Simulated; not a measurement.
# Mn2Cr4O8, r2SCAN +U: a self-consistent calculation at fixed positions

Program: an electronic-structure code (development build), plane waves with its own PAW datasets. The cell is a known structure type with other elements put in, at an estimated volume. It was generated, and needn't be a real material.

## Input

Lengths are in Å, energies in eV and positions fractional. Keys for the starting density, mixing and convergence are left out.

```yaml
crystal:
  lattice:
    - [0.0, 4.1655973, 4.1655973]
    - [4.1655973, 0.0, 4.1655973]
    - [4.1655973, 4.1655973, 0.0]
  atoms:
    - { symbol: Mn, position: [0.125, 0.125, 0.125] }
    - { symbol: Mn, position: [0.875, 0.875, 0.875] }
    - { symbol: Cr, position: [0.5, 0.5, 0.5] }
    - { symbol: Cr, position: [0.0, 0.5, 0.5] }
    - { symbol: Cr, position: [0.5, 0.5, 0.0] }
    - { symbol: Cr, position: [0.5, 0.0, 0.5] }
    - { symbol: O, position: [0.265, 0.265, 0.265] }
    - { symbol: O, position: [0.295, 0.735, 0.735] }
    - { symbol: O, position: [0.265, 0.265, 0.705] }
    - { symbol: O, position: [0.735, 0.295, 0.735] }
    - { symbol: O, position: [0.705, 0.265, 0.265] }
    - { symbol: O, position: [0.735, 0.735, 0.735] }
    - { symbol: O, position: [0.265, 0.705, 0.265] }
    - { symbol: O, position: [0.735, 0.735, 0.295] }
kpoints:
  mp_grid: { grid: [4, 4, 4], shift: [0.0, 0.0, 0.0] }
magnetization:
  spin_polarized: false
scf:
  occupations: { method: gaussian, width: 0.0898 }
  lower_state_search: "off"
hamiltonian:
  pseudopotentials: { kind: paw }
  xc: r2scan
  hubbard:
    projectors: all-electron-ortho-atomic
    sites:
      - { species: Cr, l: d, u_eff: 4.72 }
      - { species: Mn, l: d, u_eff: 1.55 }
basis:
  ecutwfc: 500
```

## Result

- Free energy: -25864.0500 eV per cell, -1847.4321 eV per atom (its zero depends on the PAW datasets)
- Energy extrapolated to zero smearing: -25864.0047 eV per cell
- Valence electrons: 134
- k-points at the start of the run: 8
- Spin: not polarised

Electrons near each atom are the smooth valence density's integral over a sphere (radii in Å: Mn 1.40, Cr 1.40, O 0.95). The spheres may overlap, only waves up to 11 Å⁻¹ are summed, and the values aren't ionic charges.

| Atom | Electrons |
|---|---|
| Mn 1 | 14.48 |
| Mn 2 | 14.48 |
| Cr 3 | 14.31 |
| Cr 4 | 14.31 |
| Cr 5 | 14.31 |
| Cr 6 | 14.31 |
| O 7 | 5.81 |
| O 8 | 5.81 |
| O 9 | 5.81 |
| O 10 | 5.81 |
| O 11 | 5.81 |
| O 12 | 5.81 |
| O 13 | 5.81 |
| O 14 | 5.81 |

Eigenvalues of the Hubbard occupation matrices (for one spin):

- Mn 1 3d: 0.25 0.25 0.25 0.99 0.99
- Mn 2 3d: 0.25 0.25 0.25 0.99 0.99
- Cr 3 3d: 0.20 0.20 0.45 0.45 0.95
- Cr 4 3d: 0.20 0.20 0.45 0.45 0.95
- Cr 5 3d: 0.20 0.20 0.45 0.45 0.95
- Cr 6 3d: 0.20 0.20 0.45 0.45 0.95

Long-wave Fourier components of the smooth valence density, as its integral over the cell times exp(-iG·r), in electrons:

| h k l | d, Å | Re | Im |
|---|---|---|---|
| 0 0 1 | 4.810 | -11.5 | 0.00 |
| 0 1 0 | 4.810 | -11.5 | 0.00 |
| 1 0 0 | 4.810 | -11.5 | 0.00 |
| 1 1 1 | 4.810 | 11.5 | 0.00 |
| 0 1 -1 | 2.946 | 21.7 | 0.00 |
| 1 0 -1 | 2.946 | 21.7 | 0.00 |
| 1 1 2 | 2.946 | -21.7 | 0.00 |
| 1 2 1 | 2.946 | -21.7 | 0.00 |
| 1 -1 0 | 2.946 | 21.7 | 0.00 |
| 2 1 1 | 2.946 | -21.7 | 0.00 |
| 0 1 2 | 2.512 | -27.8 | 0.00 |
| 0 2 1 | 2.512 | -27.8 | 0.00 |
| 1 0 2 | 2.512 | -27.8 | 0.00 |
| 1 1 -1 | 2.512 | 27.8 | 0.00 |

A later search on this cell and these settings reached a state 162 meV per atom lower, so the state above isn't the ground state.
